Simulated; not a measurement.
# Sb2Te2Pb, PBE: a self-consistent calculation at fixed positions

Program: an electronic-structure code (development build), plane waves with its own PAW datasets. The cell is a crystal's, with a point defect. It was generated, and needn't be a real material.

## Input

Lengths are in Å, energies in eV and positions fractional. Keys for the starting density, mixing and convergence are left out.

```yaml
crystal:
  lattice:
    - [2.179645, 3.627495, -0.08172]
    - [-2.022126, 3.536551, -0.142952]
    - [0.093286, -2.696868, 9.957506]
  atoms:
    - { symbol: Sb, position: [0.373487, 0.362744, 0.191575] }
    - { symbol: Sb, position: [0.598197, 0.568803, 0.823279] }
    - { symbol: Te, position: [0.834411, 0.812125, 0.318891] }
    - { symbol: Te, position: [0.150796, 0.222172, 0.601859] }
    - { symbol: Pb, position: [0.037565, 0.919232, 0.002829] }
kpoints:
  mp_grid: { grid: [5, 5, 2], shift: [0.5, 0.5, 0.5] }
magnetization:
  spin_polarized: false
scf:
  occupations: { method: fermi_dirac }
  lower_state_search: "off"
hamiltonian:
  pseudopotentials: { kind: paw }
  xc: pbe
basis:
  ecutwfc: 420
```

## Result

- Free energy: -38832.7103 eV per cell, -7766.5421 eV per atom (its zero depends on the PAW datasets)
- Energy extrapolated to zero smearing: -38832.6398 eV per cell
- Valence electrons: 76
- k-points at the start of the run: 25
- Spin: not polarised

Electrons near each atom are the smooth valence density's integral over a sphere (radii in Å: Sb 1.40, Te 1.40, Pb 1.40). The spheres may overlap, only waves up to 11 Å⁻¹ are summed, and the values aren't ionic charges.

| Atom | Electrons |
|---|---|
| Sb 1 | 13.37 |
| Sb 2 | 13.00 |
| Te 3 | 14.29 |
| Te 4 | 13.92 |
| Pb 5 | 12.15 |

Long-wave Fourier components of the smooth valence density, as its integral over the cell times exp(-iG·r), in electrons:

| h k l | d, Å | Re | Im |
|---|---|---|---|
| 0 0 1 | 9.864 | 5.94 | -5.37 |
| 0 0 2 | 4.932 | -9.88 | -1.47 |
| 1 0 0 | 3.662 | 5.07 | -2.91 |
| 1 0 -1 | 3.587 | -6.60 | 3.14 |
| 1 1 -1 | 3.575 | -10.4 | -1.91 |
| 0 1 0 | 3.501 | -2.07 | 0.23 |
| 0 1 -1 | 3.499 | -6.34 | 12.2 |
| 1 1 0 | 3.425 | -1.38 | 4.33 |
| 1 1 -2 | 3.301 | 7.59 | -13.3 |
| 1 0 1 | 3.297 | -3.23 | -1.02 |
| 0 0 3 | 3.288 | 3.49 | 14.3 |
| 1 0 -2 | 3.140 | 38.0 | -4.31 |
| 0 1 1 | 3.131 | 2.09 | 2.52 |
| 0 1 -2 | 3.126 | 37.8 | -0.28 |

This state isn't known to be the ground state.
